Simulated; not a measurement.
# Ru2PrGe2, r2SCAN: a self-consistent calculation at fixed positions

Program: an electronic-structure code (development build), plane waves with its own PAW datasets. The cell matches entry 1538019 of the Crystallography Open Database, at 1.042 times its volume per atom.

## Input

Lengths are in Å, energies in eV and positions fractional. Keys for the starting density, mixing and convergence are left out.

```yaml
crystal:
  lattice:
    - [-2.16128911, 2.16128911, 5.08103201]
    - [2.16128911, -2.16128911, 5.08103201]
    - [2.16128911, 2.16128911, -5.08103201]
  atoms:
    - { symbol: Ru, position: [0.75, 0.25, 0.5] }
    - { symbol: Ru, position: [0.25, 0.75, 0.5] }
    - { symbol: Pr, position: [0.0, 0.0, 0.0] }
    - { symbol: Ge, position: [0.375, 0.375, 0.0] }
    - { symbol: Ge, position: [0.625, 0.625, 0.0] }
kpoints:
  mp_grid: { grid: [5, 5, 6], shift: [0.0, 0.0, 0.0] }
magnetization:
  spin_polarized: false
scf:
  occupations: { method: fermi_dirac, width: 0.0109 }
  lower_state_search: standard
hamiltonian:
  pseudopotentials: { kind: paw }
  xc: r2scan
basis:
  ecutwfc: 500
```

## Result

- Free energy: -27337.8262 eV per cell, -5467.5652 eV per atom (its zero depends on the PAW datasets)
- Energy extrapolated to zero smearing: -27337.8214 eV per cell
- Valence electrons: 73
- k-points at the start of the run: 48
- Spin: not polarised

Electrons near each atom are the smooth valence density's integral over a sphere (radii in Å: Ru 1.40, Pr 1.40, Ge 1.40). The spheres may overlap, only waves up to 11 Å⁻¹ are summed, and the values aren't ionic charges.

| Atom | Electrons |
|---|---|
| Ru 1 | 15.21 |
| Ru 2 | 15.21 |
| Pr 3 | 10.33 |
| Ge 4 | 13.33 |
| Ge 5 | 13.33 |

Long-wave Fourier components of the smooth valence density, as its integral over the cell times exp(-iG·r), in electrons:

| h k l | d, Å | Re | Im |
|---|---|---|---|
| 1 1 -1 | 5.081 | -17.4 | 0.00 |
| 0 1 0 | 3.978 | -8.00 | 0.00 |
| 0 1 -1 | 3.978 | -8.00 | 0.00 |
| 1 0 0 | 3.978 | -8.00 | 0.00 |
| 1 0 -1 | 3.978 | -8.00 | 0.00 |
| 0 0 1 | 3.057 | 5.57 | 0.00 |
| 1 -1 0 | 3.057 | 5.57 | 0.00 |
| 1 2 -2 | 2.666 | 17.3 | 0.00 |
| 1 2 -1 | 2.666 | 17.3 | 0.00 |
| 2 1 -2 | 2.666 | 17.3 | 0.00 |
| 2 1 -1 | 2.666 | 17.3 | 0.00 |
| 0 2 -1 | 2.619 | 21.2 | 0.00 |
| 1 1 0 | 2.619 | 21.3 | 0.00 |
| 1 1 -2 | 2.619 | 21.2 | 0.00 |

This state isn't known to be the ground state.
